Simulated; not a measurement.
# TbSe2Rb, r2SCAN with spin-orbit coupling: a self-consistent calculation at fixed positions

Program: an electronic-structure code (development build), plane waves with its own PAW datasets. The cell is a known structure type with other elements put in, then strained and with its atoms displaced. It was generated, and needn't be a real material.

## Input

Lengths are in Å, energies in eV and positions fractional. Keys for the starting density, mixing and convergence are left out.

```yaml
crystal:
  lattice:
    - [2.142151, 3.671809, 0.009194]
    - [-2.123079, 3.660798, 0.011534]
    - [-2.133808, 1.238956, 7.699721]
  atoms:
    - { symbol: Tb, position: [0.505375, 0.996062, 0.49292], spin: 6, spin_axis: [0.88661, 0.46198, -0.0221] }
    - { symbol: Se, position: [0.14904, 0.627205, 0.660119] }
    - { symbol: Se, position: [0.694634, 0.549288, 0.259755] }
    - { symbol: Rb, position: [0.047665, 0.954088, 0.000201] }
kpoints:
  mp_grid: { grid: [5, 5, 3], shift: [0.0, 0.5, 0.5] }
magnetization:
  noncollinear: true
  spin_orbit: true
scf:
  occupations: { method: gaussian, width: 0.0238 }
hamiltonian:
  pseudopotentials: { kind: paw_fr }
  xc: r2scan
basis:
  ecutwfc: 500
```

## Result

- Free energy: -24168.2454 eV per cell, -6042.0613 eV per atom (its zero depends on the PAW datasets)
- Energy extrapolated to zero smearing: -24168.2454 eV per cell
- Valence electrons: 60
- k-points at the start of the run: 75
- Spin: spinor wavefunctions
- Total spin moment of the cell: about (5.3, 2.8, -0.1) μB

Electrons near each atom are the smooth valence density's integral over a sphere (radii in Å: Tb 1.40, Se 1.40, Rb 1.40). The spheres may overlap, only waves up to 11 Å⁻¹ are summed, and the values aren't ionic charges. The spin moments are the program's own, under a smooth weight round each atom that overlaps its neighbours', so an atom can show some of a neighbour's spin and they needn't add up to the total.

| Atom | Electrons | Spin moment (x, y, z), μB |
|---|---|---|
| Tb 1 | 16.70 | 5.07, 2.64, -0.13 |
| Se 2 | 15.27 | 0.00, 0.00, 0.00 |
| Se 3 | 15.14 | 0.00, 0.00, 0.00 |
| Rb 4 | 7.51 | 0.00, 0.00, 0.00 |

Long-wave Fourier components of the smooth valence density, as its integral over the cell times exp(-iG·r), in electrons:

| h k l | d, Å | Re | Im |
|---|---|---|---|
| 0 0 1 | 7.695 | -18.4 | -3.16 |
| 0 0 2 | 3.848 | 0.89 | -8.67 |
| 1 0 0 | 3.650 | -4.96 | 0.61 |
| 0 1 1 | 3.635 | -6.44 | 0.04 |
| 1 1 0 | 3.618 | -5.36 | -0.10 |
| 1 0 -1 | 3.517 | -5.58 | -8.16 |
| 0 1 0 | 3.501 | -2.31 | 14.1 |
| 1 1 1 | 3.500 | -5.41 | -4.01 |
| 1 0 1 | 3.115 | 30.8 | 12.5 |
| 0 1 2 | 3.107 | 36.8 | 1.52 |
| 1 1 -1 | 3.087 | 35.5 | -7.05 |
| 1 0 -2 | 2.882 | 2.63 | 0.11 |
| 1 1 2 | 2.879 | 2.52 | 3.64 |
| 0 1 -1 | 2.872 | 0.46 | -6.85 |

This state isn't known to be the ground state. An open f shell has many self-consistent states, and a run often ends in a higher one.
